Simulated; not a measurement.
# Cs2Y2Zn2Sb6, r2SCAN: a self-consistent calculation at fixed positions

Program: an electronic-structure code (development build), plane waves with its own PAW datasets. The cell is a known structure type with other elements put in, at an estimated volume. It was generated, and needn't be a real material.

## Input

Lengths are in Å, energies in eV and positions fractional. Keys for the starting density, mixing and convergence are left out.

```yaml
crystal:
  lattice:
    - [4.236977, 0.0, 0.0]
    - [2.118488, -8.07111, 0.0]
    - [0.0, 0.0, -11.214697]
  atoms:
    - { symbol: Cs, position: [0.74432, 0.51136, 0.75] }
    - { symbol: Cs, position: [0.25568, 0.48864, 0.25] }
    - { symbol: "Y", position: [0.0, 0.0, 0.0] }
    - { symbol: "Y", position: [0.0, 0.0, 0.5] }
    - { symbol: Zn, position: [0.46003, 0.07994, 0.75] }
    - { symbol: Zn, position: [0.53997, 0.92006, 0.25] }
    - { symbol: Sb, position: [0.37728, 0.24544, 0.94361] }
    - { symbol: Sb, position: [0.62272, 0.75456, 0.44361] }
    - { symbol: Sb, position: [0.62272, 0.75456, 0.05639] }
    - { symbol: Sb, position: [0.37728, 0.24544, 0.55639] }
    - { symbol: Sb, position: [0.0588, 0.8824, 0.75] }
    - { symbol: Sb, position: [0.9412, 0.1176, 0.25] }
kpoints:
  mp_grid: { grid: [5, 3, 2], shift: [0.5, 0.5, 0.5] }
magnetization:
  spin_polarized: false
scf:
  occupations: { method: cold, width: 0.0124 }
  lower_state_search: "off"
hamiltonian:
  pseudopotentials: { kind: paw }
  xc: r2scan
basis:
  ecutwfc: 500
```

## Result

- Free energy: -64742.1398 eV per cell, -5395.1783 eV per atom (its zero depends on the PAW datasets)
- Energy extrapolated to zero smearing: -64742.1398 eV per cell
- Valence electrons: 154
- k-points at the start of the run: 8
- Spin: not polarised

Electrons near each atom are the smooth valence density's integral over a sphere (radii in Å: Cs 1.40, Y 1.40, Zn 1.40, Sb 1.40). The spheres may overlap, only waves up to 11 Å⁻¹ are summed, and the values aren't ionic charges.

| Atom | Electrons |
|---|---|
| Cs 1 | 6.71 |
| Cs 2 | 6.71 |
| Y 3 | 8.97 |
| Y 4 | 8.97 |
| Zn 5 | 11.45 |
| Zn 6 | 11.45 |
| Sb 7 | 13.20 |
| Sb 8 | 13.20 |
| Sb 9 | 13.20 |
| Sb 10 | 13.20 |
| Sb 11 | 13.25 |
| Sb 12 | 13.25 |

Long-wave Fourier components of the smooth valence density, as its integral over the cell times exp(-iG·r), in electrons:

| h k l | d, Å | Re | Im |
|---|---|---|---|
| 0 1 0 | 8.071 | 46.1 | 0.00 |
| 0 1 1 | 6.551 | 10.1 | 0.00 |
| 0 1 -1 | 6.551 | -10.1 | 0.00 |
| 0 0 2 | 5.607 | -3.63 | 0.00 |
| 0 1 2 | 4.605 | -8.08 | 0.00 |
| 0 1 -2 | 4.605 | -8.08 | 0.00 |
| 1 0 0 | 4.098 | -16.2 | 0.00 |
| 1 1 0 | 4.098 | -16.2 | 0.00 |
| 0 2 0 | 4.036 | -8.17 | 0.00 |
| 1 0 1 | 3.849 | 13.8 | 0.00 |
| 1 0 -1 | 3.849 | -13.8 | 0.00 |
| 1 1 1 | 3.849 | -13.8 | 0.00 |
| 1 1 -1 | 3.849 | 13.8 | 0.00 |
| 0 2 1 | 3.797 | -3.09 | 0.00 |

This state isn't known to be the ground state.
